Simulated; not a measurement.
# InSiTe3, PBE: a self-consistent calculation at fixed positions

Program: an electronic-structure code (development build), plane waves with its own PAW datasets. The cell is a known structure type with other elements put in, at an estimated volume, with no exact symmetry. It was generated, and needn't be a real material.

## Input

Lengths are in Å, energies in eV and positions fractional. Keys for the starting density, mixing and convergence are left out.

```yaml
crystal:
  lattice:
    - [3.51633612, 6.08903596, 0.00197509]
    - [-3.4554431, 6.05387864, 0.0254944]
    - [-0.02371593, 0.01599234, 7.07729885]
  atoms:
    - { symbol: In, position: [0.292711, 0.342682, 0.536046] }
    - { symbol: Si, position: [0.979082, 0.994856, 0.358449] }
    - { symbol: Te, position: [0.018048, 0.636421, 0.229504] }
    - { symbol: Te, position: [0.381746, 0.941518, 0.235502] }
    - { symbol: Te, position: [0.647376, 0.355803, 0.212259] }
kpoints:
  mp_grid: { grid: [3, 3, 3], shift: [0.0, 0.0, 0.5] }
magnetization:
  spin_polarized: false
scf:
  occupations: { method: fermi_dirac, width: 0.019 }
  lower_state_search: "off"
hamiltonian:
  pseudopotentials: { kind: paw }
  xc: pbe
basis:
  ecutwfc: 420
```

## Result

- Free energy: -27171.4549 eV per cell, -5434.2910 eV per atom (its zero depends on the PAW datasets)
- Energy extrapolated to zero smearing: -27171.4483 eV per cell
- Valence electrons: 65
- k-points at the start of the run: 14
- Spin: not polarised

Electrons near each atom are the smooth valence density's integral over a sphere (radii in Å: In 1.40, Si 1.40, Te 1.40). The spheres may overlap, only waves up to 11 Å⁻¹ are summed, and the values aren't ionic charges.

| Atom | Electrons |
|---|---|
| In 1 | 11.28 |
| Si 2 | 2.98 |
| Te 3 | 14.04 |
| Te 4 | 13.91 |
| Te 5 | 13.95 |

Long-wave Fourier components of the smooth valence density, as the integral over the cell of the density times exp(-iG·r), in electrons:

| h k l | d, Å | Re | Im |
|---|---|---|---|
| 0 0 1 | 7.077 | -6.62 | -42.1 |
| 1 0 0 | 6.072 | -4.89 | -10.1 |
| 1 1 0 | 6.071 | -4.62 | 7.47 |
| 0 1 0 | 6.020 | -7.82 | -4.59 |
| 1 1 1 | 4.618 | 4.05 | -10.1 |
| 1 0 -1 | 4.617 | -1.97 | 8.76 |
| 0 1 1 | 4.604 | 8.40 | 8.33 |
| 1 0 1 | 4.600 | 2.56 | 12.3 |
| 1 1 -1 | 4.598 | 9.10 | -4.43 |
| 0 1 -1 | 4.567 | -3.96 | 6.27 |
| 0 0 2 | 3.539 | -22.8 | -11.6 |
| 2 1 0 | 3.516 | -4.99 | 32.3 |
| 1 -1 0 | 3.486 | -10.8 | -18.5 |
| 1 2 0 | 3.485 | -0.48 | -27.5 |

This state isn't known to be the ground state.
